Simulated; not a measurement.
# Y4Lu2Ge4C2, a composed functional: a self-consistent calculation at fixed positions

Program: an electronic-structure code (development build), plane waves with its own PAW datasets. The cell is a known structure type with other elements put in, at an estimated volume, with no exact symmetry. It was generated, and needn't be a real material.

## Input

Lengths are in Å, energies in eV and positions fractional. Keys for the starting density, mixing and convergence are left out.

```yaml
crystal:
  lattice:
    - [7.24672792, 0.00395715, -0.14378171]
    - [0.00395715, 7.32476711, -0.09265272]
    - [-0.08677909, -0.05592068, 4.38958791]
  atoms:
    - { symbol: "Y", position: [0.161704, 0.664545, 0.493457] }
    - { symbol: "Y", position: [0.310526, 0.180197, 0.497397] }
    - { symbol: "Y", position: [0.822713, 0.319409, 0.524948] }
    - { symbol: "Y", position: [0.646529, 0.833072, 0.474714] }
    - { symbol: Lu, position: [0.013577, 0.000359, 0.032931] }
    - { symbol: Lu, position: [0.520491, 0.501083, 0.019497] }
    - { symbol: Ge, position: [0.624371, 0.108364, 0.001766] }
    - { symbol: Ge, position: [0.874825, 0.598331, 0.981882] }
    - { symbol: Ge, position: [0.358425, 0.856402, 0.997975] }
    - { symbol: Ge, position: [0.139891, 0.374073, 0.989857] }
    - { symbol: C, position: [0.016664, 0.011101, 0.508062] }
    - { symbol: C, position: [0.507805, 0.514766, 0.486854] }
kpoints:
  mp_grid: { grid: [3, 3, 4], shift: [0.5, 0.0, 0.5] }
magnetization:
  spin_polarized: false
scf:
  occupations: { method: fermi_dirac }
  lower_state_search: "off"
hamiltonian:
  pseudopotentials: { kind: paw }
  xc: { exchange: { rpbe: 0.51, pbe: 0.49 }, correlation: pbe }
basis:
  ecutwfc: 420
```

## Result

- Free energy: -62586.8610 eV per cell, -5215.5717 eV per atom (its zero depends on the PAW datasets)
- Energy extrapolated to zero smearing: -62586.7812 eV per cell
- Valence electrons: 158
- k-points at the start of the run: 18
- Spin: not polarised

Electrons near each atom are the smooth valence density's integral over a sphere (radii in Å: Y 1.40, Lu 1.40, Ge 1.40, C 1.06). The spheres may overlap, only waves up to 11 Å⁻¹ are summed, and the values aren't ionic charges.

| Atom | Electrons |
|---|---|
| Y 1 | 8.91 |
| Y 2 | 8.94 |
| Y 3 | 8.92 |
| Y 4 | 8.91 |
| Lu 5 | 23.30 |
| Lu 6 | 23.34 |
| Ge 7 | 13.07 |
| Ge 8 | 13.15 |
| Ge 9 | 13.15 |
| Ge 10 | 13.16 |
| C 11 | 3.70 |
| C 12 | 3.69 |

Long-wave Fourier components of the smooth valence density, as its integral over the cell times exp(-iG·r), in electrons:

| h k l | d, Å | Re | Im |
|---|---|---|---|
| 0 1 0 | 7.323 | -1.68 | -0.31 |
| 1 0 0 | 7.242 | 0.06 | -1.78 |
| 1 1 0 | 5.150 | 19.6 | -7.30 |
| 1 -1 0 | 5.149 | 17.2 | -1.30 |
| 0 0 1 | 4.386 | 50.5 | -5.22 |
| 1 0 -1 | 3.819 | 0.43 | -0.91 |
| 0 1 -1 | 3.805 | -3.14 | 4.47 |
| 0 1 1 | 3.721 | 0.14 | -2.75 |
| 1 0 1 | 3.688 | -0.74 | 1.30 |
| 0 2 0 | 3.662 | 32.6 | -0.90 |
| 2 0 0 | 3.621 | 25.6 | -11.5 |
| 1 1 -1 | 3.418 | 16.1 | 2.97 |
| 1 -1 -1 | 3.356 | 13.9 | 3.85 |
| 1 -1 1 | 3.322 | 15.2 | -10.8 |

This state isn't known to be the ground state.
